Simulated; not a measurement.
# PdBr2Fe, PBE: a self-consistent calculation at fixed positions

Program: an electronic-structure code (development build), plane waves with its own PAW datasets. The cell is a known structure type with other elements put in, then strained and with its atoms displaced. It was generated, and needn't be a real material.

## Input

Lengths are in Å, energies in eV and positions fractional. Keys for the starting density, mixing and convergence are left out.

```yaml
crystal:
  lattice:
    - [3.752392, -0.00039, -0.047073]
    - [-1.876534, 3.235402, 0.029536]
    - [-1.97229, 1.092718, 7.682081]
  atoms:
    - { symbol: Pd, position: [0.947693, 0.983915, 0.976055] }
    - { symbol: Br, position: [0.092344, 0.865517, 0.328988] }
    - { symbol: Br, position: [0.860423, 0.080229, 0.679243] }
    - { symbol: Fe, position: [0.387162, 0.390012, 0.485099] }
kpoints:
  mp_grid: { grid: [6, 6, 3], shift: [0.5, 0.5, 0.5] }
magnetization:
  spin_polarized: false
scf:
  occupations: { method: gaussian, width: 0.0202 }
  lower_state_search: "off"
hamiltonian:
  pseudopotentials: { kind: paw }
  xc: pbe
basis:
  ecutwfc: 420
```

## Result

- Free energy: -17018.0005 eV per cell, -4254.5001 eV per atom (its zero depends on the PAW datasets)
- Energy extrapolated to zero smearing: -17018.0005 eV per cell
- Valence electrons: 48
- k-points at the start of the run: 54
- Spin: not polarised

Electrons near each atom are the smooth valence density's integral over a sphere (radii in Å: Pd 1.40, Br 1.40, Fe 1.40). The spheres may overlap, only waves up to 11 Å⁻¹ are summed, and the values aren't ionic charges.

| Atom | Electrons |
|---|---|
| Pd 1 | 17.16 |
| Br 2 | 6.24 |
| Br 3 | 6.29 |
| Fe 4 | 15.67 |

Long-wave Fourier components of the smooth valence density, as its integral over the cell times exp(-iG·r), in electrons:

| h k l | d, Å | Re | Im |
|---|---|---|---|
| 0 0 1 | 7.655 | -3.89 | 1.27 |
| 0 0 2 | 3.827 | 21.0 | 6.76 |
| 1 -1 -1 | 3.224 | 5.45 | 1.88 |
| 1 0 0 | 3.204 | 7.23 | -3.11 |
| 0 1 0 | 3.202 | 7.86 | -5.53 |
| 1 0 -1 | 3.139 | 22.9 | 9.17 |
| 0 1 1 | 3.117 | 21.0 | 11.5 |
| 1 -1 0 | 3.104 | 24.3 | 2.89 |
| 1 -1 -2 | 2.854 | 17.6 | -2.89 |
| 0 1 -1 | 2.814 | 15.7 | 4.81 |
| 1 0 1 | 2.801 | 12.8 | 12.5 |
| 1 0 -2 | 2.675 | -2.84 | -5.94 |
| 0 1 2 | 2.650 | -1.17 | -4.58 |
| 1 -1 1 | 2.622 | -4.78 | 2.86 |

This state isn't known to be the ground state.
